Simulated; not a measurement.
# CuCrSe2, a composed functional: a self-consistent calculation at fixed positions

Program: an electronic-structure code (development build), plane waves with its own PAW datasets. The cell is a known structure type with other elements put in, at an estimated volume. It was generated, and needn't be a real material.

## Input

Lengths are in Å, energies in eV and positions fractional. Keys for the starting density, mixing and convergence are left out.

```yaml
crystal:
  lattice:
    - [1.800292, 3.118194, 0.0]
    - [-1.800292, 3.118194, 0.0]
    - [0.0, -2.078796, 6.433659]
  atoms:
    - { symbol: Cu, position: [0.1475, 0.1475, 0.4425] }
    - { symbol: Cr, position: [0.0, 0.0, 0.0] }
    - { symbol: Se, position: [0.2661, 0.2661, 0.7983] }
    - { symbol: Se, position: [0.7417, 0.7417, 0.2251] }
kpoints:
  mp_grid: { grid: [6, 6, 3], shift: [0.0, 0.0, 0.0] }
magnetization:
  spin_polarized: false
scf:
  occupations: { method: fermi_dirac }
  lower_state_search: "off"
hamiltonian:
  pseudopotentials: { kind: paw }
  xc: { exchange: rpw86, correlation: lyp }
basis:
  ecutwfc: 420
```

## Result

- Free energy: -21060.4799 eV per cell, -5265.1200 eV per atom (its zero depends on the PAW datasets)
- Energy extrapolated to zero smearing: -21060.3793 eV per cell
- Valence electrons: 65
- k-points at the start of the run: 34
- Spin: not polarised

Electrons near each atom are the smooth valence density's integral over a sphere (radii in Å: Cu 1.40, Cr 1.40, Se 1.40). The spheres may overlap, only waves up to 11 Å⁻¹ are summed, and the values aren't ionic charges.

| Atom | Electrons |
|---|---|
| Cu 1 | 18.65 |
| Cr 2 | 13.52 |
| Se 3 | 15.30 |
| Se 4 | 15.31 |

Long-wave Fourier components of the smooth valence density, as its integral over the cell times exp(-iG·r), in electrons:

| h k l | d, Å | Re | Im |
|---|---|---|---|
| 0 0 1 | 6.434 | 2.60 | -6.72 |
| 0 0 2 | 3.217 | 0.89 | 12.9 |
| 0 1 0 | 3.078 | 16.7 | -11.7 |
| 1 0 0 | 3.078 | 16.7 | -11.7 |
| 1 1 -1 | 3.078 | 16.7 | 11.7 |
| 0 1 -1 | 2.967 | -16.1 | 12.9 |
| 1 0 -1 | 2.967 | -16.1 | 12.9 |
| 1 1 0 | 2.967 | -16.1 | -12.9 |
| 0 1 1 | 2.619 | 15.8 | 5.46 |
| 1 0 1 | 2.619 | 15.8 | 5.46 |
| 1 1 -2 | 2.619 | 15.8 | -5.46 |
| 0 1 -2 | 2.426 | 0.03 | -13.9 |
| 1 0 -2 | 2.426 | 0.03 | -13.9 |
| 1 1 1 | 2.426 | 0.03 | 13.9 |

This state isn't known to be the ground state.
